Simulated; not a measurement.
# Ru4Te8, a composed functional: a self-consistent calculation at fixed positions

Program: an electronic-structure code (development build), plane waves with its own PAW datasets. The cell is a slab in vacuum. It was generated, and needn't be a real material.

## Input

Lengths are in Å, energies in eV and positions fractional. Keys for the starting density, mixing and convergence are left out.

```yaml
crystal:
  lattice:
    - [6.666014, 0.0, 0.0]
    - [-0.139066, 6.662479, 0.0]
    - [0.0, 0.0, 17.954522]
  atoms:
    - { symbol: Ru, position: [0.983782, 0.05782, 0.025305] }
    - { symbol: Ru, position: [0.011557, 0.404075, 0.187013] }
    - { symbol: Ru, position: [0.510925, 0.531203, 0.023574] }
    - { symbol: Ru, position: [0.494189, 0.935138, 0.192928] }
    - { symbol: Te, position: [0.336812, 0.912569, 0.053592] }
    - { symbol: Te, position: [0.352293, 0.272048, 0.235789] }
    - { symbol: Te, position: [0.611794, 0.553827, 0.155861] }
    - { symbol: Te, position: [0.631676, 0.938083, 0.329976] }
    - { symbol: Te, position: [0.117874, 0.396856, 0.058609] }
    - { symbol: Te, position: [0.132975, 0.794656, 0.226368] }
    - { symbol: Te, position: [0.888203, 0.056835, 0.161005] }
    - { symbol: Te, position: [0.852917, 0.44169, 0.331754] }
kpoints:
  mp_grid: { grid: [3, 3, 1], shift: [0.0, 0.0, 0.0] }
magnetization:
  spin_polarized: false
scf:
  occupations: { method: fermi_dirac }
  lower_state_search: "off"
hamiltonian:
  pseudopotentials: { kind: paw }
  xc:
    exchange: { pbe: { weight: 1.0, kappa: 0.94, mu: 0.1645 } }
    correlation: pbe
basis:
  ecutwfc: 420
```

## Result

- Free energy: -78807.0394 eV per cell, -6567.2533 eV per atom (its zero depends on the PAW datasets)
- Energy extrapolated to zero smearing: -78806.8579 eV per cell
- Valence electrons: 192
- k-points at the start of the run: 5
- Spin: not polarised

Electrons near each atom are the smooth valence density's integral over a sphere (radii in Å: Ru 1.40, Te 1.40). The spheres may overlap, only waves up to 11 Å⁻¹ are summed, and the values aren't ionic charges.

| Atom | Electrons |
|---|---|
| Ru 1 | 15.13 |
| Ru 2 | 15.36 |
| Ru 3 | 14.90 |
| Ru 4 | 15.21 |
| Te 5 | 14.04 |
| Te 6 | 14.12 |
| Te 7 | 14.13 |
| Te 8 | 13.94 |
| Te 9 | 14.24 |
| Te 10 | 14.12 |
| Te 11 | 14.27 |
| Te 12 | 13.90 |

Long-wave Fourier components of the smooth valence density, as its integral over the cell times exp(-iG·r), in electrons:

| h k l | d, Å | Re | Im |
|---|---|---|---|
| 0 0 1 | 17.954 | 77.6 | -130 |
| 0 0 2 | 8.977 | -27.3 | -57.8 |
| 1 0 0 | 6.665 | 2.96 | -2.71 |
| 0 1 0 | 6.662 | 3.19 | -6.28 |
| 1 0 1 | 6.248 | 7.95 | -22.7 |
| 1 0 -1 | 6.248 | -0.17 | -20.0 |
| 0 1 1 | 6.246 | -3.24 | -7.01 |
| 0 1 -1 | 6.246 | 4.14 | -0.34 |
| 0 0 3 | 5.985 | 4.01 | -2.07 |
| 1 0 2 | 5.351 | -17.8 | -15.0 |
| 1 0 -2 | 5.351 | 21.6 | -5.34 |
| 0 1 2 | 5.350 | -6.36 | -1.17 |
| 0 1 -2 | 5.350 | -1.10 | 0.49 |
| 1 -1 0 | 4.762 | -4.17 | 21.7 |

This state isn't known to be the ground state.
